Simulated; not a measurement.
# Ni5Hg2Rh3, r2SCAN +U: a self-consistent calculation at fixed positions

Program: an electronic-structure code (development build), plane waves with its own PAW datasets. The cell is a stack of two films. It was generated, and needn't be a real material.

## Input

Lengths are in Å, energies in eV and positions fractional. Keys for the starting density, mixing and convergence are left out.

```yaml
crystal:
  lattice:
    - [3.595839, -0.013949, -0.009509]
    - [0.011847, -3.132058, -0.009205]
    - [-0.034196, 0.038977, 12.972196]
  atoms:
    - { symbol: Ni, position: [0.215893, 0.632984, 0.290701], spin: 2.0 }
    - { symbol: Ni, position: [0.68436, 0.642676, 0.093288], spin: 2.0 }
    - { symbol: Hg, position: [0.207093, 0.154217, 0.105337], spin: 0.0 }
    - { symbol: Hg, position: [0.696195, 0.111959, 0.294897], spin: 0.0 }
    - { symbol: Rh, position: [0.979271, 0.607136, 0.488074], spin: 1.0 }
    - { symbol: Rh, position: [0.992612, 0.628051, 0.667566], spin: 1.0 }
    - { symbol: Rh, position: [0.983579, 0.645183, 0.851111], spin: 1.0 }
    - { symbol: Ni, position: [0.477145, 0.133795, 0.583566], spin: 2.0 }
    - { symbol: Ni, position: [0.454359, 0.136876, 0.754803], spin: 2.0 }
    - { symbol: Ni, position: [0.447413, 0.138256, 0.941548], spin: 2.0 }
kpoints:
  mp_grid: { grid: [5, 6, 2], shift: [0.5, 0.0, 0.0] }
magnetization:
  spin_polarized: true
scf:
  occupations: { method: cold, width: 0.0146 }
hamiltonian:
  pseudopotentials: { kind: paw }
  xc: r2scan
  hubbard:
    projectors: all-electron-ortho-atomic
    sites: [{ species: Ni, l: d, u: 3.61, j: 0.81 }]
basis:
  ecutwfc: 500
```

## Result

- Free energy: -76116.6904 eV per cell, -7611.6690 eV per atom (its zero depends on the PAW datasets)
- Energy extrapolated to zero smearing: -76116.6904 eV per cell
- Valence electrons: 181
- k-points at the start of the run: 32
- Spin: collinear
- Total spin moment of the cell: about 7.1 μB

Electrons near each atom are the smooth valence density's integral over a sphere (radii in Å: Ni 1.38, Hg 1.40, Rh 1.40). The spheres may overlap, only waves up to 11 Å⁻¹ are summed, and the values aren't ionic charges. The spin moments are the program's own, from other spheres that don't overlap.

| Atom | Electrons | Spin moment, μB |
|---|---|---|
| Ni 1 | 18.16 | 0.10 |
| Ni 2 | 17.97 | 0.89 |
| Hg 3 | 19.12 | 0.00 |
| Hg 4 | 18.98 | 0.01 |
| Rh 5 | 16.18 | 0.84 |
| Rh 6 | 16.60 | 0.77 |
| Rh 7 | 16.30 | 0.72 |
| Ni 8 | 17.61 | 1.39 |
| Ni 9 | 17.77 | 1.16 |
| Ni 10 | 17.71 | 1.10 |

Long-wave Fourier components of the smooth valence density, as its integral over the cell times exp(-iG·r), in electrons:

| h k l | d, Å | Re | Im |
|---|---|---|---|
| 0 0 1 | 12.972 | 7.03 | 1.82 |
| 0 0 2 | 6.486 | -12.1 | -13.5 |
| 0 0 3 | 4.324 | 6.72 | 7.14 |
| 1 0 0 | 3.596 | -9.67 | -8.96 |
| 1 0 -1 | 3.470 | -16.2 | 1.14 |
| 1 0 1 | 3.460 | -9.52 | -7.90 |
| 0 0 4 | 3.243 | -4.21 | -33.5 |
| 1 0 -2 | 3.152 | -2.03 | -1.98 |
| 1 0 2 | 3.138 | -1.12 | 9.74 |
| 0 1 0 | 3.132 | 3.28 | -5.60 |
| 0 1 -1 | 3.049 | -0.50 | -11.9 |
| 0 1 1 | 3.040 | 14.7 | -0.98 |
| 0 1 -2 | 2.827 | 2.39 | -1.90 |
| 0 1 2 | 2.814 | -5.84 | -3.57 |

This state isn't known to be the ground state.
